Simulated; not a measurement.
# Pb2Tl4Hf2Se8, r2SCAN: a self-consistent calculation at fixed positions

Program: an electronic-structure code (development build), plane waves with its own PAW datasets. The cell is a slab in vacuum. It was generated, and needn't be a real material.

## Input

Lengths are in Å, energies in eV and positions fractional. Keys for the starting density, mixing and convergence are left out.

```yaml
crystal:
  lattice:
    - [9.204941, 0.0, 0.0]
    - [2.316887, 6.84634, 0.0]
    - [0.0, 0.0, 17.073821]
  atoms:
    - { symbol: Pb, position: [0.531447, 0.917543, 0.416412] }
    - { symbol: Pb, position: [0.666951, 0.371673, 0.309494] }
    - { symbol: Tl, position: [0.055128, 0.9299, 0.421763] }
    - { symbol: Tl, position: [0.299097, 0.789843, 0.210842] }
    - { symbol: Tl, position: [0.171166, 0.342222, 0.297623] }
    - { symbol: Tl, position: [0.455865, 0.316737, 0.088526] }
    - { symbol: Hf, position: [0.789355, 0.808954, 0.207781] }
    - { symbol: Hf, position: [0.917773, 0.305897, 0.095081] }
    - { symbol: Se, position: [0.929591, 0.101069, 0.230541] }
    - { symbol: Se, position: [0.631495, 0.575472, 0.1334] }
    - { symbol: Se, position: [0.772873, 0.016716, 0.037453] }
    - { symbol: Se, position: [0.058064, 0.54883, 0.145982] }
    - { symbol: Se, position: [0.873932, 0.653824, 0.336029] }
    - { symbol: Se, position: [0.497144, 0.089473, 0.259905] }
    - { symbol: Se, position: [0.360022, 0.616965, 0.397543] }
    - { symbol: Se, position: [0.203203, 0.041067, 0.042368] }
kpoints:
  mp_grid: { grid: [2, 3, 1], shift: [0.0, 0.5, 0.0] }
magnetization:
  spin_polarized: false
scf:
  occupations: { method: fermi_dirac }
  lower_state_search: "off"
hamiltonian:
  pseudopotentials: { kind: paw }
  xc: r2scan
basis:
  ecutwfc: 500
```

## Result

- Free energy: -144975.6342 eV per cell, -9060.9771 eV per atom (its zero depends on the PAW datasets)
- Energy extrapolated to zero smearing: -144975.5595 eV per cell
- Valence electrons: 260
- k-points at the start of the run: 4
- Spin: not polarised

Electrons near each atom are the smooth valence density's integral over a sphere (radii in Å: Pb 1.40, Tl 1.40, Hf 1.40, Se 1.40). The spheres may overlap, only waves up to 11 Å⁻¹ are summed, and the values aren't ionic charges.

| Atom | Electrons |
|---|---|
| Pb 1 | 11.80 |
| Pb 2 | 11.82 |
| Tl 3 | 11.14 |
| Tl 4 | 11.14 |
| Tl 5 | 11.18 |
| Tl 6 | 11.15 |
| Hf 7 | 23.67 |
| Hf 8 | 23.59 |
| Se 9 | 15.05 |
| Se 10 | 15.00 |
| Se 11 | 14.83 |
| Se 12 | 15.05 |
| Se 13 | 15.10 |
| Se 14 | 14.97 |
| Se 15 | 14.86 |
| Se 16 | 14.80 |

Long-wave Fourier components of the smooth valence density, as its integral over the cell times exp(-iG·r), in electrons:

| h k l | d, Å | Re | Im |
|---|---|---|---|
| 0 0 1 | 17.074 | 41.2 | -182 |
| 1 0 0 | 8.719 | 20.2 | 31.6 |
| 0 0 2 | 8.537 | -35.0 | -33.1 |
| 1 0 1 | 7.765 | 51.4 | 6.48 |
| 1 0 -1 | 7.765 | -5.33 | 33.9 |
| 0 1 0 | 6.846 | 11.7 | 4.56 |
| 1 1 0 | 6.489 | -5.36 | -4.90 |
| 0 1 1 | 6.354 | 13.4 | -31.3 |
| 0 1 -1 | 6.354 | -4.64 | -37.0 |
| 1 0 2 | 6.100 | 20.0 | -44.7 |
| 1 0 -2 | 6.100 | -24.1 | 3.74 |
| 1 1 1 | 6.066 | 0.29 | 1.15 |
| 1 1 -1 | 6.066 | -2.65 | -25.9 |
| 0 0 3 | 5.691 | 1.23 | -39.4 |

This state isn't known to be the ground state.
